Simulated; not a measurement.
# Ir2, r2SCAN: a self-consistent calculation at fixed positions

Program: an electronic-structure code (development build), plane waves with its own PAW datasets. The cell is strained, with displaced atoms. It was generated, and needn't be a real material.

## Input

Lengths are in Å, energies in eV and positions fractional. Keys for the starting density, mixing and convergence are left out.

```yaml
crystal:
  lattice:
    - [-1.936145, 3.80466, 2.051765]
    - [1.922614, 0.012467, 2.013302]
    - [1.919005, 1.885722, 0.016076]
  atoms:
    - { symbol: Ir, position: [0.00878, 0.193189, 0.898313] }
    - { symbol: Ir, position: [0.47519, 0.485072, 0.039557] }
kpoints:
  mp_grid: { grid: [4, 7, 8], shift: [0.5, 0.0, 0.0] }
magnetization:
  spin_polarized: false
scf:
  occupations: { method: fermi_dirac }
  lower_state_search: "off"
hamiltonian:
  pseudopotentials: { kind: paw }
  xc: r2scan
basis:
  ecutwfc: 500
```

## Result

- Free energy: -23896.9332 eV per cell, -11948.4666 eV per atom (its zero depends on the PAW datasets)
- Energy extrapolated to zero smearing: -23896.9013 eV per cell
- Valence electrons: 34
- k-points at the start of the run: 112
- Spin: not polarised

Electrons near each atom are the smooth valence density's integral over a sphere (radii in Å: Ir 1.40). The spheres may overlap, only waves up to 11 Å⁻¹ are summed, and the values aren't ionic charges.

| Atom | Electrons |
|---|---|
| Ir 1 | 16.21 |
| Ir 2 | 16.21 |

Long-wave Fourier components of the smooth valence density, as its integral over the cell times exp(-iG·r), in electrons:

| h k l | d, Å | Re | Im |
|---|---|---|---|
| 1 0 0 | 4.521 | 0.14 | -2.79 |
| 0 1 0 | 2.393 | -4.91 | -7.83 |
| 0 1 1 | 2.325 | -1.09 | -2.84 |
| 1 0 1 | 2.283 | -1.14 | 4.56 |
| 2 0 0 | 2.260 | 13.5 | 1.37 |
| 1 1 1 | 2.249 | 12.5 | -4.07 |
| 1 -1 0 | 2.231 | 9.51 | 6.65 |
| 0 0 1 | 2.225 | 12.0 | 2.38 |
| 1 1 0 | 2.015 | 7.23 | -4.04 |
| 1 -1 -1 | 1.924 | 9.61 | 4.24 |
| 2 0 1 | 1.891 | 9.48 | 2.89 |
| 2 1 1 | 1.801 | -0.98 | -3.64 |
| 1 0 -1 | 1.796 | -0.69 | -4.72 |
| 2 -1 0 | 1.754 | -2.21 | 2.85 |

This state isn't known to be the ground state.
